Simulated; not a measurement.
# BiCsF6, PBE: a self-consistent calculation at fixed positions

Program: an electronic-structure code (development build), plane waves with its own PAW datasets. The cell is a known structure type with other elements put in, at an estimated volume. It was generated, and needn't be a real material.

## Input

Lengths are in Å, energies in eV and positions fractional. Keys for the starting density, mixing and convergence are left out.

```yaml
crystal:
  lattice:
    - [3.908905, 2.256804, 2.665749]
    - [-3.908905, 2.256804, 2.665749]
    - [0.0, -4.513619, 2.665749]
  atoms:
    - { symbol: Bi, position: [0.0, 0.0, 0.0] }
    - { symbol: Cs, position: [0.5, 0.5, 0.5] }
    - { symbol: F, position: [0.716, 0.789, 0.103] }
    - { symbol: F, position: [0.103, 0.716, 0.789] }
    - { symbol: F, position: [0.789, 0.103, 0.716] }
    - { symbol: F, position: [0.284, 0.211, 0.897] }
    - { symbol: F, position: [0.897, 0.284, 0.211] }
    - { symbol: F, position: [0.211, 0.897, 0.284] }
kpoints:
  mp_grid: { grid: [4, 4, 4], shift: [0.0, 0.0, 0.0] }
magnetization:
  spin_polarized: false
scf:
  occupations: { method: fermi_dirac, width: 0.0191 }
  lower_state_search: "off"
hamiltonian:
  pseudopotentials: { kind: paw }
  xc: pbe
basis:
  ecutwfc: 420
```

## Result

- Free energy: -22917.5042 eV per cell, -2864.6880 eV per atom (its zero depends on the PAW datasets)
- Energy extrapolated to zero smearing: -22917.5042 eV per cell
- Valence electrons: 66
- k-points at the start of the run: 14
- Spin: not polarised

Electrons near each atom are the smooth valence density's integral over a sphere (radii in Å: Bi 1.40, Cs 1.40, F 0.96). The spheres may overlap, only waves up to 11 Å⁻¹ are summed, and the values aren't ionic charges.

| Atom | Electrons |
|---|---|
| Bi 1 | 14.00 |
| Cs 2 | 6.70 |
| F 3 | 6.75 |
| F 4 | 6.75 |
| F 5 | 6.75 |
| F 6 | 6.75 |
| F 7 | 6.75 |
| F 8 | 6.75 |

Long-wave Fourier components of the smooth valence density, as its integral over the cell times exp(-iG·r), in electrons:

| h k l | d, Å | Re | Im |
|---|---|---|---|
| 0 1 0 | 5.167 | 16.1 | 0.00 |
| 0 0 1 | 5.167 | 16.1 | 0.00 |
| 1 0 0 | 5.167 | 16.1 | 0.00 |
| 0 1 -1 | 3.909 | 11.1 | 0.00 |
| 1 0 -1 | 3.909 | 11.1 | 0.00 |
| 1 -1 0 | 3.909 | 11.1 | 0.00 |
| 0 1 1 | 3.443 | 14.9 | 0.00 |
| 1 0 1 | 3.443 | 14.9 | 0.00 |
| 1 1 0 | 3.443 | 14.9 | 0.00 |
| 1 1 -1 | 3.117 | 11.6 | 0.00 |
| 1 -1 1 | 3.117 | 11.6 | 0.00 |
| 1 -1 -1 | 3.117 | 11.6 | 0.00 |
| 1 1 1 | 2.666 | -19.2 | 0.00 |
| 0 2 0 | 2.584 | -6.51 | 0.00 |

This state isn't known to be the ground state.
